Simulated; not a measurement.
# ClRh2Pb2, a composed functional: a self-consistent calculation at fixed positions

Program: an electronic-structure code (development build), plane waves with its own PAW datasets. The cell is a known structure type with other elements put in, at an estimated volume. It was generated, and needn't be a real material.

## Input

Lengths are in Å, energies in eV and positions fractional. Keys for the starting density, mixing and convergence are left out.

```yaml
crystal:
  lattice:
    - [0.0, 4.49132, 0.0]
    - [4.49132, 0.0, 0.0]
    - [2.24566, 2.24566, -5.519837]
  atoms:
    - { symbol: Cl, position: [0.0, 0.0, 0.0] }
    - { symbol: Rh, position: [0.75, 0.25, 0.5] }
    - { symbol: Rh, position: [0.25, 0.75, 0.5] }
    - { symbol: Pb, position: [0.375, 0.375, 0.25] }
    - { symbol: Pb, position: [0.625, 0.625, 0.75] }
kpoints:
  mp_grid: { grid: [3, 3, 2], shift: [0, 0, 0] }
magnetization:
  spin_polarized: false
scf:
  occupations: { method: fermi_dirac }
hamiltonian:
  pseudopotentials: { kind: paw }
  xc:
    exchange: hjs_pbesol
    correlation: pbesol
    exx: { coeff: 0.209, omega: 0.245 }
basis:
  ecutwfc: 420
```

## Result

The hybrid ran on the mesh above. Its free energy and density were then corrected to a 4×4×3 mesh, by adding the change that a PBEsol run showed between the two meshes.

- Free energy: -37355.8746 eV per cell, -7471.1749 eV per atom (its zero depends on the PAW datasets)
- Valence electrons: 69
- k-points at the start of the run: 8
- Spin: not polarised

Electrons near each atom are the smooth valence density's integral over a sphere (radii in Å: Cl 1.28, Rh 1.40, Pb 1.40). The spheres may overlap, only waves up to 11 Å⁻¹ are summed, and the values aren't ionic charges.

| Atom | Electrons |
|---|---|
| Cl 1 | 6.09 |
| Rh 2 | 16.28 |
| Rh 3 | 16.28 |
| Pb 4 | 12.22 |
| Pb 5 | 12.22 |

Long-wave Fourier components of the smooth valence density, as its integral over the cell times exp(-iG·r), in electrons:

| h k l | d, Å | Re | Im |
|---|---|---|---|
| 0 0 1 | 5.520 | -23.7 | 0.00 |
| 0 1 0 | 4.160 | -8.82 | 0.00 |
| 0 1 1 | 4.160 | -8.82 | 0.00 |
| 1 0 0 | 4.160 | -8.82 | 0.00 |
| 1 0 1 | 4.160 | -8.82 | 0.00 |
| 1 1 1 | 3.176 | -2.89 | 0.00 |
| 1 -1 0 | 3.176 | -2.89 | 0.00 |
| 0 1 2 | 2.846 | 13.2 | 0.00 |
| 0 1 -1 | 2.846 | 13.2 | 0.00 |
| 1 0 2 | 2.846 | 13.2 | 0.00 |
| 1 0 -1 | 2.846 | 13.2 | 0.00 |
| 0 0 2 | 2.760 | 9.45 | 0.00 |
| 1 1 0 | 2.753 | 23.0 | 0.00 |
| 1 1 2 | 2.753 | 23.0 | 0.00 |

This state isn't known to be the ground state.
